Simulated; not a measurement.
# Ga4S6, BLYP: a self-consistent calculation at fixed positions

Program: an electronic-structure code (development build), plane waves with its own PAW datasets. The cell is strained, with displaced atoms. It was generated, and needn't be a real material.

## Input

Lengths are in Å, energies in eV and positions fractional. Keys for the starting density, mixing and convergence are left out.

```yaml
crystal:
  lattice:
    - [0.038477, 6.430624, 0.138316]
    - [5.729073, -3.181898, 0.078847]
    - [3.601293, -0.108069, -6.00282]
  atoms:
    - { symbol: Ga, position: [0.448951, 0.107727, 0.85469] }
    - { symbol: Ga, position: [0.674374, 0.086182, 0.347793] }
    - { symbol: Ga, position: [0.137992, 0.42453, 0.852728] }
    - { symbol: Ga, position: [0.267869, 0.43376, 0.384588] }
    - { symbol: S, position: [0.090161, 0.989992, 0.022601] }
    - { symbol: S, position: [0.94906, 0.990262, 0.531417] }
    - { symbol: S, position: [0.249549, 0.656371, 0.473341] }
    - { symbol: S, position: [0.41535, 0.650637, 0.997284] }
    - { symbol: S, position: [0.775524, 0.349027, 0.000223] }
    - { symbol: S, position: [0.586439, 0.352447, 0.517336] }
kpoints:
  mp_grid: { grid: [4, 4, 3], shift: [0.5, 0.0, 0.0] }
magnetization:
  spin_polarized: false
scf:
  occupations: { method: fermi_dirac }
  lower_state_search: "off"
hamiltonian:
  pseudopotentials: { kind: paw }
  xc: blyp
basis:
  ecutwfc: 420
```

## Result

- Free energy: -20614.9479 eV per cell, -2061.4948 eV per atom (its zero depends on the PAW datasets)
- Energy extrapolated to zero smearing: -20614.9466 eV per cell
- Valence electrons: 88
- k-points at the start of the run: 24
- Spin: not polarised

Electrons near each atom are the smooth valence density's integral over a sphere (radii in Å: Ga 1.40, S 1.32). The spheres may overlap, only waves up to 11 Å⁻¹ are summed, and the values aren't ionic charges.

| Atom | Electrons |
|---|---|
| Ga 1 | 12.35 |
| Ga 2 | 12.07 |
| Ga 3 | 12.23 |
| Ga 4 | 12.75 |
| S 5 | 5.30 |
| S 6 | 5.26 |
| S 7 | 5.75 |
| S 8 | 5.35 |
| S 9 | 5.46 |
| S 10 | 5.45 |

Long-wave Fourier components of the smooth valence density, as its integral over the cell times exp(-iG·r), in electrons:

| h k l | d, Å | Re | Im |
|---|---|---|---|
| 0 0 1 | 6.089 | -1.10 | 1.34 |
| 1 0 0 | 5.487 | -8.51 | -14.4 |
| 0 1 1 | 5.378 | 4.33 | -2.42 |
| 1 -1 0 | 5.331 | -11.0 | 15.9 |
| 0 1 0 | 5.003 | -3.12 | -21.4 |
| 1 -1 -1 | 4.777 | -14.7 | -7.14 |
| 1 0 1 | 4.653 | 10.3 | -2.09 |
| 1 0 -1 | 3.671 | -6.13 | -5.70 |
| 1 -1 1 | 3.525 | 4.54 | -9.71 |
| 0 1 2 | 3.468 | 12.3 | 0.06 |
| 1 1 1 | 3.301 | -1.55 | -29.5 |
| 1 -2 -1 | 3.273 | -1.03 | -28.2 |
| 2 -1 0 | 3.213 | 23.3 | 0.21 |
| 0 1 -1 | 3.174 | -0.96 | 0.90 |

This state isn't known to be the ground state.
